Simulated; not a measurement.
# MnMgF3, PBE0: a self-consistent calculation at fixed positions

Program: an electronic-structure code (development build), plane waves with its own PAW datasets. The cell is a known structure type with other elements put in, at an estimated volume. It was generated, and needn't be a real material.

## Input

Lengths are in Å, energies in eV and positions fractional. Keys for the starting density, mixing and convergence are left out.

```yaml
crystal:
  lattice:
    - [3.78192821, 0.0, 0.0]
    - [0.0, 3.78192821, 0.0]
    - [0.0, 0.0, 3.78192821]
  atoms:
    - { symbol: Mn, position: [0.0, 0.0, 0.0], spin: 4.5 }
    - { symbol: Mg, position: [0.5, 0.5, 0.5] }
    - { symbol: F, position: [0.5, 0.0, 0.0] }
    - { symbol: F, position: [0.0, 0.5, 0.0] }
    - { symbol: F, position: [0.0, 0.0, 0.5] }
kpoints:
  mp_grid: { grid: [3, 3, 3], shift: [0, 0, 0] }
magnetization:
  spin_polarized: true
scf:
  occupations: { method: fermi_dirac }
hamiltonian:
  pseudopotentials: { kind: paw }
  xc: pbe0
basis:
  ecutwfc: 420
```

## Result

The hybrid ran on the mesh above. Its free energy and density were then corrected to a 5×5×5 mesh, by adding the change that a PBE run showed between the two meshes.

- Free energy: -8247.8246 eV per cell, -1649.5649 eV per atom (its zero depends on the PAW datasets)
- Valence electrons: 46
- k-points at the start of the run: 4
- Spin: collinear
- Total spin moment of the cell: about 4.6 μB

Electrons near each atom are the smooth valence density's integral over a sphere (radii in Å: Mn 1.40, Mg 1.40, F 0.96). The spheres may overlap, only waves up to 11 Å⁻¹ are summed, and the values aren't ionic charges. The spin moments are the program's own, from other spheres that don't overlap.

| Atom | Electrons | Spin moment, μB |
|---|---|---|
| Mn 1 | 15.79 | 3.98 |
| Mg 2 | 8.69 | 0.17 |
| F 3 | 6.85 | 0.13 |
| F 4 | 6.85 | 0.13 |
| F 5 | 6.85 | 0.13 |

Long-wave Fourier components of the smooth valence density, as its integral over the cell times exp(-iG·r), in electrons:

| h k l | d, Å | Re | Im |
|---|---|---|---|
| 0 0 1 | 3.782 | 9.96 | 0.00 |
| 0 1 0 | 3.782 | 9.96 | 0.00 |
| 1 0 0 | 3.782 | 9.96 | 0.00 |
| 0 1 1 | 2.674 | 11.2 | 0.00 |
| 0 1 -1 | 2.674 | 11.2 | 0.00 |
| 1 0 1 | 2.674 | 11.2 | 0.00 |
| 1 0 -1 | 2.674 | 11.2 | 0.00 |
| 1 1 0 | 2.674 | 11.2 | 0.00 |
| 1 -1 0 | 2.674 | 11.2 | 0.00 |
| 1 1 1 | 2.183 | -10.9 | 0.00 |
| 1 1 -1 | 2.183 | -10.9 | 0.00 |
| 1 -1 1 | 2.183 | -10.9 | 0.00 |
| 1 -1 -1 | 2.183 | -10.9 | 0.00 |
| 0 0 2 | 1.891 | 24.2 | 0.00 |

This state isn't known to be the ground state.
